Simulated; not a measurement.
# PaNa3F8, LDA: a self-consistent calculation at fixed positions

Program: an electronic-structure code (development build), plane waves with its own PAW datasets. The cell matches entry 4337364 of the Crystallography Open Database, at 0.975 times its volume per atom.

## Input

Lengths are in Å, energies in eV and positions fractional. Keys for the starting density, mixing and convergence are left out.

```yaml
crystal:
  lattice:
    - [0.0, 5.395239, 0.0]
    - [5.395239, 0.0, 0.0]
    - [2.69762, 2.69762, -5.377987]
  atoms:
    - { symbol: Pa, position: [0.0, 0.0, 0.0] }
    - { symbol: Na, position: [0.25, 0.75, 0.5] }
    - { symbol: Na, position: [0.75, 0.25, 0.5] }
    - { symbol: Na, position: [0.5, 0.5, 0.0] }
    - { symbol: F, position: [0.35021, 0.35021, 0.76618] }
    - { symbol: F, position: [0.35021, 0.88361, 0.76618] }
    - { symbol: F, position: [0.88361, 0.88361, 0.76618] }
    - { symbol: F, position: [0.88361, 0.35021, 0.76618] }
    - { symbol: F, position: [0.64979, 0.11639, 0.23382] }
    - { symbol: F, position: [0.64979, 0.64979, 0.23382] }
    - { symbol: F, position: [0.11639, 0.64979, 0.23382] }
    - { symbol: F, position: [0.11639, 0.11639, 0.23382] }
kpoints:
  mp_grid: { grid: [4, 4, 4], shift: [0.0, 0.0, 0.0] }
magnetization:
  spin_polarized: false
scf:
  occupations: { method: fermi_dirac, width: 0.0441 }
  lower_state_search: "off"
hamiltonian:
  pseudopotentials: { kind: paw }
  xc: lda
basis:
  ecutwfc: 420
```

## Result

- Free energy: -24046.8020 eV per cell, -2003.9002 eV per atom (its zero depends on the PAW datasets)
- Energy extrapolated to zero smearing: -24046.8020 eV per cell
- Valence electrons: 96
- k-points at the start of the run: 13
- Spin: not polarised

Electrons near each atom are the smooth valence density's integral over a sphere (radii in Å: Pa 1.40, Na 1.40, F 0.96). The spheres may overlap, only waves up to 11 Å⁻¹ are summed, and the values aren't ionic charges.

| Atom | Electrons |
|---|---|
| Pa 1 | 9.94 |
| Na 2 | 8.37 |
| Na 3 | 8.37 |
| Na 4 | 8.37 |
| F 5 | 6.71 |
| F 6 | 6.71 |
| F 7 | 6.71 |
| F 8 | 6.71 |
| F 9 | 6.71 |
| F 10 | 6.71 |
| F 11 | 6.71 |
| F 12 | 6.71 |

Long-wave Fourier components of the smooth valence density, as its integral over the cell times exp(-iG·r), in electrons:

| h k l | d, Å | Re | Im |
|---|---|---|---|
| 0 0 1 | 5.378 | 6.29 | 0.00 |
| 0 1 1 | 4.823 | 4.47 | 0.00 |
| 1 0 1 | 4.823 | 4.47 | 0.00 |
| 0 1 0 | 4.823 | 4.47 | 0.00 |
| 1 0 0 | 4.823 | 4.47 | 0.00 |
| 1 1 1 | 3.815 | -0.21 | 0.00 |
| 1 -1 0 | 3.815 | -0.21 | 0.00 |
| 1 -1 1 | 3.112 | 25.3 | 0.00 |
| 1 -1 -1 | 3.112 | 25.3 | 0.00 |
| 1 1 0 | 3.112 | 25.3 | 0.00 |
| 1 1 2 | 3.112 | 25.3 | 0.00 |
| 0 1 2 | 2.986 | -4.78 | 0.00 |
| 1 0 2 | 2.986 | -4.78 | 0.00 |
| 0 1 -1 | 2.986 | -4.78 | 0.00 |

This state isn't known to be the ground state.
